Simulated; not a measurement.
# Co4Sb4, PBE +U: a self-consistent calculation at fixed positions

Program: an electronic-structure code (development build), plane waves with its own PAW datasets. The cell is a slab in vacuum. It was generated, and needn't be a real material.

## Input

Lengths are in Å, energies in eV and positions fractional. Keys for the starting density, mixing and convergence are left out.

```yaml
crystal:
  lattice:
    - [5.550524, 0.0, 0.0]
    - [-0.2884, -6.40745, 0.0]
    - [0.0, 0.0, 18.92345607]
  atoms:
    - { symbol: Co, position: [0.99552, 0.172643, 0.4510191], spin: 3.0 }
    - { symbol: Co, position: [0.965006, 0.751285, 0.55082201], spin: -3.0 }
    - { symbol: Co, position: [0.496688, 0.70273, 0.5488891], spin: 3.0 }
    - { symbol: Co, position: [0.475695, 0.29877, 0.44917799], spin: -3.0 }
    - { symbol: Sb, position: [0.194548, 0.566372, 0.45864984] }
    - { symbol: Sb, position: [0.807618, 0.43396, 0.54907473] }
    - { symbol: Sb, position: [0.33172, 0.047765, 0.54035042] }
    - { symbol: Sb, position: [0.703408, 0.944738, 0.46203242] }
kpoints:
  mp_grid: { grid: [3, 3, 1], shift: [0.5, 0.5, 0.0] }
magnetization:
  spin_polarized: true
scf:
  occupations: { method: methfessel_paxton, width: 0.0837 }
hamiltonian:
  pseudopotentials: { kind: paw }
  xc: pbe
  hubbard:
    sites: [{ species: Co, l: d, u_eff: 4.77 }]
    projectors: all-electron-ortho-atomic
efield:
  axis: 3
  dipole_correction: true
  amplitude: -0.113
basis:
  ecutwfc: 420
```

## Result

- Free energy: -46426.8446 eV per cell, -5803.3556 eV per atom (its zero depends on the PAW datasets)
- Energy extrapolated to zero smearing: -46426.8439 eV per cell
- Valence electrons: 128
- k-points at the start of the run: 5
- Spin: collinear
- Total spin moment of the cell: about -0.1 μB

Electrons near each atom are the smooth valence density's integral over a sphere (radii in Å: Co 1.39, Sb 1.40). The spheres may overlap, only waves up to 11 Å⁻¹ are summed, and the values aren't ionic charges. The spin moments are the program's own, from other spheres that don't overlap.

| Atom | Electrons | Spin moment, μB |
|---|---|---|
| Co 1 | 16.71 | 1.71 |
| Co 2 | 16.83 | -1.72 |
| Co 3 | 16.71 | 1.77 |
| Co 4 | 16.57 | -1.78 |
| Sb 5 | 13.34 | 0.03 |
| Sb 6 | 13.41 | -0.03 |
| Sb 7 | 13.35 | 0.04 |
| Sb 8 | 13.58 | -0.03 |

Long-wave Fourier components of the smooth valence density, as its integral over the cell times exp(-iG·r), in electrons:

| h k l | d, Å | Re | Im |
|---|---|---|---|
| 0 0 1 | 18.924 | -121 | 0.93 |
| 0 0 2 | 9.462 | 102 | -1.55 |
| 0 1 0 | 6.407 | -1.01 | 2.50 |
| 0 0 3 | 6.308 | -73.4 | 1.67 |
| 0 1 1 | 6.069 | -12.6 | -4.85 |
| 0 1 -1 | 6.069 | 14.0 | -0.05 |
| 1 0 0 | 5.545 | -1.22 | 2.16 |
| 1 0 1 | 5.321 | -1.28 | -2.21 |
| 1 0 -1 | 5.321 | 3.80 | -1.66 |
| 0 1 2 | 5.305 | 24.9 | 6.69 |
| 0 1 -2 | 5.305 | -24.6 | -2.12 |
| 1 0 2 | 4.784 | 3.23 | 1.91 |
| 1 0 -2 | 4.784 | -5.94 | 0.72 |
| 0 0 4 | 4.731 | 41.6 | -1.32 |

This state isn't known to be the ground state.
